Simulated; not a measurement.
# Cr2O4, PBE +U: a self-consistent calculation at fixed positions

Program: an electronic-structure code (development build), plane waves with its own PAW datasets. The cell is a known structure type with other elements put in, at an estimated volume. It was generated, and needn't be a real material.

## Input

Lengths are in Å, energies in eV and positions fractional. Keys for the starting density, mixing and convergence are left out.

```yaml
crystal:
  lattice:
    - [4.52976083, 0.0, 0.0]
    - [0.0, 4.52976083, 0.0]
    - [0.0, 0.0, 2.97764588]
  atoms:
    - { symbol: Cr, position: [0.0, 0.0, 0.0], spin: 2.0 }
    - { symbol: Cr, position: [0.5, 0.5, 0.5], spin: -2.0 }
    - { symbol: O, position: [0.304, 0.304, 0.0] }
    - { symbol: O, position: [0.696, 0.696, 0.0] }
    - { symbol: O, position: [0.804, 0.196, 0.5] }
    - { symbol: O, position: [0.196, 0.804, 0.5] }
kpoints:
  mp_grid: { grid: [4, 4, 6], shift: [0.5, 0.5, 0.5] }
magnetization:
  spin_polarized: true
scf:
  occupations: { method: gaussian, width: 0.0232 }
hamiltonian:
  pseudopotentials: { kind: paw }
  xc: pbe
  hubbard:
    projectors: all-electron-ortho-atomic
    sites: [{ species: Cr, l: d, u_eff: 6.51 }]
basis:
  ecutwfc: 420
```

## Result

- Free energy: -9017.0435 eV per cell, -1502.8406 eV per atom (its zero depends on the PAW datasets)
- Energy extrapolated to zero smearing: -9017.0429 eV per cell
- Valence electrons: 52
- k-points at the start of the run: 18
- Spin: collinear
- Total spin moment of the cell: about -4.0 μB

Electrons near each atom are the smooth valence density's integral over a sphere (radii in Å: Cr 1.40, O 0.95). The spheres may overlap, only waves up to 11 Å⁻¹ are summed, and the values aren't ionic charges. The spin moments are the program's own, from other spheres that don't overlap.

| Atom | Electrons | Spin moment, μB |
|---|---|---|
| Cr 1 | 14.26 | -2.34 |
| Cr 2 | 14.26 | -2.34 |
| O 3 | 5.69 | 0.41 |
| O 4 | 5.69 | 0.41 |
| O 5 | 5.69 | 0.41 |
| O 6 | 5.69 | 0.41 |

Long-wave Fourier components of the smooth valence density, as its integral over the cell times exp(-iG·r), in electrons:

| h k l | d, Å | Re | Im |
|---|---|---|---|
| 1 1 0 | 3.203 | 21.2 | 0.00 |
| 1 -1 0 | 3.203 | 21.2 | 0.00 |
| 0 1 1 | 2.488 | 11.0 | 0.00 |
| 0 1 -1 | 2.488 | 11.0 | 0.00 |
| 1 0 1 | 2.488 | 11.0 | 0.00 |
| 1 0 -1 | 2.488 | 11.0 | 0.00 |
| 0 2 0 | 2.265 | 3.97 | 0.00 |
| 2 0 0 | 2.265 | 3.97 | 0.00 |
| 1 1 1 | 2.181 | -11.9 | 0.00 |
| 1 1 -1 | 2.181 | -11.9 | 0.00 |
| 1 -1 1 | 2.181 | 11.9 | 0.00 |
| 1 -1 -1 | 2.181 | 11.9 | 0.00 |
| 1 2 0 | 2.026 | 7.30 | 0.00 |
| 1 -2 0 | 2.026 | -7.30 | 0.00 |

This state isn't known to be the ground state.
